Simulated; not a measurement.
# Ir2Ga2, r2SCAN with spin-orbit coupling: a self-consistent calculation at fixed positions

Program: an electronic-structure code (development build), plane waves with its own PAW datasets. The cell is strained, with displaced atoms. It was generated, and needn't be a real material.

## Input

Lengths are in Å, energies in eV and positions fractional. Keys for the starting density, mixing and convergence are left out.

```yaml
crystal:
  lattice:
    - [2.970588, -0.033339, -2.994547]
    - [-0.021166, 2.980697, 0.012173]
    - [3.018999, -0.008993, 3.042958]
  atoms:
    - { symbol: Ir, position: [0.97802, 0.568806, 0.531433] }
    - { symbol: Ir, position: [0.433754, 0.541827, 0.043582] }
    - { symbol: Ga, position: [0.982217, 0.977826, 0.995605] }
    - { symbol: Ga, position: [0.533364, 0.040623, 0.531156] }
kpoints:
  mp_grid: { grid: [4, 6, 4], shift: [0.0, 0.5, 0.0] }
magnetization:
  noncollinear: true
  spin_orbit: true
scf:
  occupations: { method: fermi_dirac }
hamiltonian:
  pseudopotentials: { kind: paw_fr }
  xc: r2scan
basis:
  ecutwfc: 500
```

## Result

- Free energy: -31424.1454 eV per cell, -7856.0364 eV per atom (its zero depends on the PAW datasets)
- Energy extrapolated to zero smearing: -31424.1230 eV per cell
- Valence electrons: 60
- k-points at the start of the run: 48
- Spin: spinor wavefunctions, with every site's spin moment under 0.01 μB

Electrons near each atom are the smooth valence density's integral over a sphere (radii in Å: Ir 1.40, Ga 1.40). The spheres may overlap, only waves up to 11 Å⁻¹ are summed, and the values aren't ionic charges.

| Atom | Electrons |
|---|---|
| Ir 1 | 16.34 |
| Ir 2 | 16.28 |
| Ga 3 | 12.82 |
| Ga 4 | 12.68 |

Long-wave Fourier components of the smooth valence density, as its integral over the cell times exp(-iG·r), in electrons:

| h k l | d, Å | Re | Im |
|---|---|---|---|
| 0 0 1 | 4.286 | -0.04 | 1.41 |
| 1 0 0 | 4.218 | 1.15 | -0.05 |
| 1 0 -1 | 3.018 | 0.96 | -9.20 |
| 1 0 1 | 2.994 | -2.54 | -3.19 |
| 0 1 0 | 2.980 | -0.88 | 5.78 |
| 1 -1 0 | 2.452 | -0.48 | 0.06 |
| 0 1 -1 | 2.452 | -0.24 | -0.52 |
| 0 1 1 | 2.442 | 0.27 | 4.23 |
| 1 1 0 | 2.416 | 0.84 | 9.00 |
| 0 0 2 | 2.143 | 25.4 | -8.19 |
| 1 -1 -1 | 2.130 | 22.5 | 10.9 |
| 1 -1 1 | 2.128 | 26.2 | 3.71 |
| 1 1 -1 | 2.112 | 25.9 | 1.67 |
| 2 0 0 | 2.109 | 23.8 | 4.96 |

This state isn't known to be the ground state.
